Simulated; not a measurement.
# Li2SnAg, PBEsol: a self-consistent calculation at fixed positions

Program: an electronic-structure code (development build), plane waves with its own PAW datasets. The cell is a known structure type with other elements put in, at an estimated volume. It was generated, and needn't be a real material.

## Input

Lengths are in Å, energies in eV and positions fractional. Keys for the starting density, mixing and convergence are left out.

```yaml
crystal:
  lattice:
    - [0.0, 3.226657, 3.226657]
    - [3.226657, 0.0, 3.226657]
    - [3.226657, 3.226657, 0.0]
  atoms:
    - { symbol: Li, position: [0.5, 0.5, 0.5] }
    - { symbol: Sn, position: [0.0, 0.0, 0.0] }
    - { symbol: Ag, position: [0.75, 0.75, 0.75] }
    - { symbol: Li, position: [0.25, 0.25, 0.25] }
kpoints:
  mp_grid: { grid: [5, 5, 5], shift: [0.0, 0.0, 0.0] }
magnetization:
  spin_polarized: false
scf:
  occupations: { method: fermi_dirac }
  lower_state_search: "off"
hamiltonian:
  pseudopotentials: { kind: paw }
  xc: pbesol
basis:
  ecutwfc: 420
```

## Result

- Free energy: -13879.6646 eV per cell, -3469.9161 eV per atom (its zero depends on the PAW datasets)
- Energy extrapolated to zero smearing: -13879.6458 eV per cell
- Valence electrons: 39
- k-points at the start of the run: 10
- Spin: not polarised

Electrons near each atom are the smooth valence density's integral over a sphere (radii in Å: Li 1.40, Sn 1.40, Ag 1.40). The spheres may overlap, only waves up to 11 Å⁻¹ are summed, and the values aren't ionic charges.

| Atom | Electrons |
|---|---|
| Li 1 | 2.72 |
| Sn 2 | 12.36 |
| Ag 3 | 18.18 |
| Li 4 | 2.78 |

Long-wave Fourier components of the smooth valence density, as its integral over the cell times exp(-iG·r), in electrons:

| h k l | d, Å | Re | Im |
|---|---|---|---|
| 0 0 1 | 3.726 | 7.54 | 12.3 |
| 0 1 0 | 3.726 | 7.54 | 12.3 |
| 1 0 0 | 3.726 | 7.54 | 12.3 |
| 1 1 1 | 3.726 | 7.54 | -12.3 |
| 0 1 1 | 3.227 | -4.59 | 0.00 |
| 1 0 1 | 3.227 | -4.59 | 0.00 |
| 1 1 0 | 3.227 | -4.59 | 0.00 |
| 0 1 -1 | 2.282 | 19.0 | 0.00 |
| 1 0 -1 | 2.282 | 19.0 | 0.00 |
| 1 1 2 | 2.282 | 19.0 | 0.00 |
| 1 2 1 | 2.282 | 19.0 | 0.00 |
| 1 -1 0 | 2.282 | 19.0 | 0.00 |
| 2 1 1 | 2.282 | 19.0 | 0.00 |
| 0 1 2 | 1.946 | 3.52 | -6.51 |

This state isn't known to be the ground state.
